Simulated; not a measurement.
# Ag2Sr6Se4, r2SCAN: a self-consistent calculation at fixed positions

Program: an electronic-structure code (development build), plane waves with its own PAW datasets. The cell is disordered. It was generated, and needn't be a real material.

## Input

Lengths are in Å, energies in eV and positions fractional. Keys for the starting density, mixing and convergence are left out.

```yaml
crystal:
  lattice:
    - [6.961921, 0.632906, 1.396959]
    - [0.135044, 8.367752, 1.328191]
    - [0.33916, -2.99416, 6.735132]
  atoms:
    - { symbol: Ag, position: [0.618274, 0.313956, 0.398933] }
    - { symbol: Ag, position: [0.01582, 0.432638, 0.333659] }
    - { symbol: Sr, position: [0.87746, 0.658985, 0.059935] }
    - { symbol: Sr, position: [0.912152, 0.830053, 0.593767] }
    - { symbol: Se, position: [0.569608, 0.658773, 0.473663] }
    - { symbol: Se, position: [0.412863, 0.330262, 0.930187] }
    - { symbol: Se, position: [0.350181, 0.167954, 0.202365] }
    - { symbol: Se, position: [0.247333, 0.545721, 0.603754] }
    - { symbol: Sr, position: [0.403611, 0.038386, 0.563114] }
    - { symbol: Sr, position: [0.3828, 0.719828, 0.990753] }
    - { symbol: Sr, position: [0.983528, 0.063662, 0.056745] }
    - { symbol: Sr, position: [0.905222, 0.272462, 0.696119] }
kpoints:
  mp_grid: { grid: [3, 3, 3], shift: [0.0, 0.5, 0.5] }
magnetization:
  spin_polarized: false
scf:
  occupations: { method: fermi_dirac, width: 0.1006 }
  lower_state_search: "off"
hamiltonian:
  pseudopotentials: { kind: paw }
  xc: r2scan
total_charge: 1
basis:
  ecutwfc: 500
```

## Result

- Free energy: -58463.6927 eV per cell, -4871.9744 eV per atom (its zero depends on the PAW datasets)
- Energy extrapolated to zero smearing: -58463.5518 eV per cell
- Valence electrons: 161
- k-points at the start of the run: 14
- Spin: not polarised

Electrons near each atom are the smooth valence density's integral over a sphere (radii in Å: Ag 1.40, Sr 1.40, Se 1.40). The spheres may overlap, only waves up to 11 Å⁻¹ are summed, and the values aren't ionic charges.

| Atom | Electrons |
|---|---|
| Ag 1 | 17.93 |
| Ag 2 | 17.92 |
| Sr 3 | 7.99 |
| Sr 4 | 8.00 |
| Se 5 | 14.95 |
| Se 6 | 14.86 |
| Se 7 | 14.90 |
| Se 8 | 14.92 |
| Sr 9 | 7.99 |
| Sr 10 | 7.96 |
| Sr 11 | 8.00 |
| Sr 12 | 7.98 |

Long-wave Fourier components of the smooth valence density, as its integral over the cell times exp(-iG·r), in electrons:

| h k l | d, Å | Re | Im |
|---|---|---|---|
| 0 1 0 | 8.037 | -32.8 | -23.9 |
| 0 0 1 | 6.936 | -25.2 | -16.8 |
| 1 0 0 | 6.872 | -14.9 | -12.9 |
| 0 1 -1 | 6.217 | 36.9 | -8.20 |
| 1 1 0 | 5.802 | -7.79 | 10.2 |
| 1 0 1 | 5.570 | 10.5 | -13.2 |
| 1 -1 0 | 4.789 | 6.35 | -7.18 |
| 1 -1 1 | 4.753 | -0.57 | -5.54 |
| 0 1 1 | 4.629 | 1.94 | -2.37 |
| 1 1 -1 | 4.480 | 9.07 | -12.2 |
| 1 1 1 | 4.421 | -14.7 | 26.3 |
| 1 0 -1 | 4.398 | -0.38 | -12.4 |
| 0 2 -1 | 4.019 | -8.74 | -6.50 |
| 0 2 0 | 4.019 | -16.0 | -5.06 |

This state isn't known to be the ground state.
